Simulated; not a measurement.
# Pd10In6, PBE +U: a self-consistent calculation at fixed positions

Program: an electronic-structure code (development build), plane waves with its own PAW datasets. The cell is strained, with displaced atoms. It was generated, and needn't be a real material.

## Input

Lengths are in Å, energies in eV and positions fractional. Keys for the starting density, mixing and convergence are left out.

```yaml
crystal:
  lattice:
    - [10.768033, 0.052648, 0.009288]
    - [0.026754, 5.853652, 0.046796]
    - [0.003573, 0.035423, 4.246766]
  atoms:
    - { symbol: Pd, position: [0.236286, 0.09889, 0.993713] }
    - { symbol: Pd, position: [0.760028, 0.90621, 0.991586] }
    - { symbol: Pd, position: [0.74385, 0.402523, 0.025185] }
    - { symbol: Pd, position: [0.25746, 0.564154, 0.96978] }
    - { symbol: In, position: [0.151725, 0.314463, 0.450696] }
    - { symbol: In, position: [0.826905, 0.682765, 0.528166] }
    - { symbol: In, position: [0.656655, 0.161672, 0.483403] }
    - { symbol: In, position: [0.347966, 0.840775, 0.461979] }
    - { symbol: Pd, position: [0.008171, 0.489549, 0.986726] }
    - { symbol: Pd, position: [0.487626, 0.967667, 0.003476] }
    - { symbol: Pd, position: [0.38311, 0.314519, 0.474371] }
    - { symbol: Pd, position: [0.608935, 0.68686, 0.495142] }
    - { symbol: Pd, position: [0.889767, 0.188493, 0.484966] }
    - { symbol: Pd, position: [0.104921, 0.801087, 0.583455] }
    - { symbol: In, position: [0.000252, 0.022317, 0.972511] }
    - { symbol: In, position: [0.506679, 0.490332, 0.980066] }
kpoints:
  mp_grid: { grid: [2, 3, 4], shift: [0.0, 0.0, 0.0] }
magnetization:
  spin_polarized: false
scf:
  occupations: { method: fermi_dirac }
  lower_state_search: "off"
hamiltonian:
  pseudopotentials: { kind: paw }
  xc: pbe
  hubbard:
    projectors: all-electron-ortho-atomic
    sites: [{ species: Pd, l: d, u: 2.85, j: 0.77 }]
basis:
  ecutwfc: 420
```

## Result

- Free energy: -103315.5898 eV per cell, -6457.2244 eV per atom (its zero depends on the PAW datasets)
- Energy extrapolated to zero smearing: -103315.4804 eV per cell
- Valence electrons: 258
- k-points at the start of the run: 14
- Spin: not polarised

Electrons near each atom are the smooth valence density's integral over a sphere (radii in Å: Pd 1.40, In 1.40). The spheres may overlap, only waves up to 11 Å⁻¹ are summed, and the values aren't ionic charges.

| Atom | Electrons |
|---|---|
| Pd 1 | 17.51 |
| Pd 2 | 17.47 |
| Pd 3 | 17.44 |
| Pd 4 | 17.42 |
| In 5 | 11.72 |
| In 6 | 11.74 |
| In 7 | 11.61 |
| In 8 | 11.58 |
| Pd 9 | 17.34 |
| Pd 10 | 17.33 |
| Pd 11 | 17.44 |
| Pd 12 | 17.54 |
| Pd 13 | 17.47 |
| Pd 14 | 17.47 |
| In 15 | 11.80 |
| In 16 | 11.67 |

Eigenvalues of the Hubbard occupation matrices (for one spin):

- Pd 1 4d: 0.93 0.94 0.95 0.96 0.96
- Pd 2 4d: 0.93 0.94 0.95 0.96 0.97
- Pd 3 4d: 0.93 0.94 0.95 0.96 0.97
- Pd 4 4d: 0.93 0.94 0.95 0.96 0.97
- Pd 9 4d: 0.94 0.94 0.95 0.96 0.97
- Pd 10 4d: 0.93 0.95 0.95 0.96 0.97
- Pd 11 4d: 0.94 0.94 0.95 0.96 0.96
- Pd 12 4d: 0.94 0.94 0.95 0.96 0.96
- Pd 13 4d: 0.94 0.94 0.95 0.96 0.97
- Pd 14 4d: 0.94 0.94 0.95 0.95 0.97

Long-wave Fourier components of the smooth valence density, as its integral over the cell times exp(-iG·r), in electrons:

| h k l | d, Å | Re | Im |
|---|---|---|---|
| 1 0 0 | 10.768 | 0.82 | -0.85 |
| 0 1 0 | 5.853 | -0.41 | -3.11 |
| 2 0 0 | 5.384 | -15.5 | -1.18 |
| 1 1 0 | 5.163 | -4.29 | -4.75 |
| 1 -1 0 | 5.122 | 4.67 | 7.94 |
| 0 0 1 | 4.246 | 12.1 | 4.10 |
| 2 1 0 | 3.981 | 18.7 | 8.29 |
| 1 0 1 | 3.952 | 6.34 | 5.78 |
| 1 0 -1 | 3.948 | -1.22 | -13.0 |
| 2 -1 0 | 3.944 | -16.0 | 1.20 |
| 3 0 0 | 3.589 | 0.04 | -8.06 |
| 0 1 1 | 3.464 | -15.3 | -0.59 |
| 0 1 -1 | 3.411 | 11.5 | -2.29 |
| 2 0 1 | 3.337 | 1.96 | 2.23 |

This state isn't known to be the ground state.
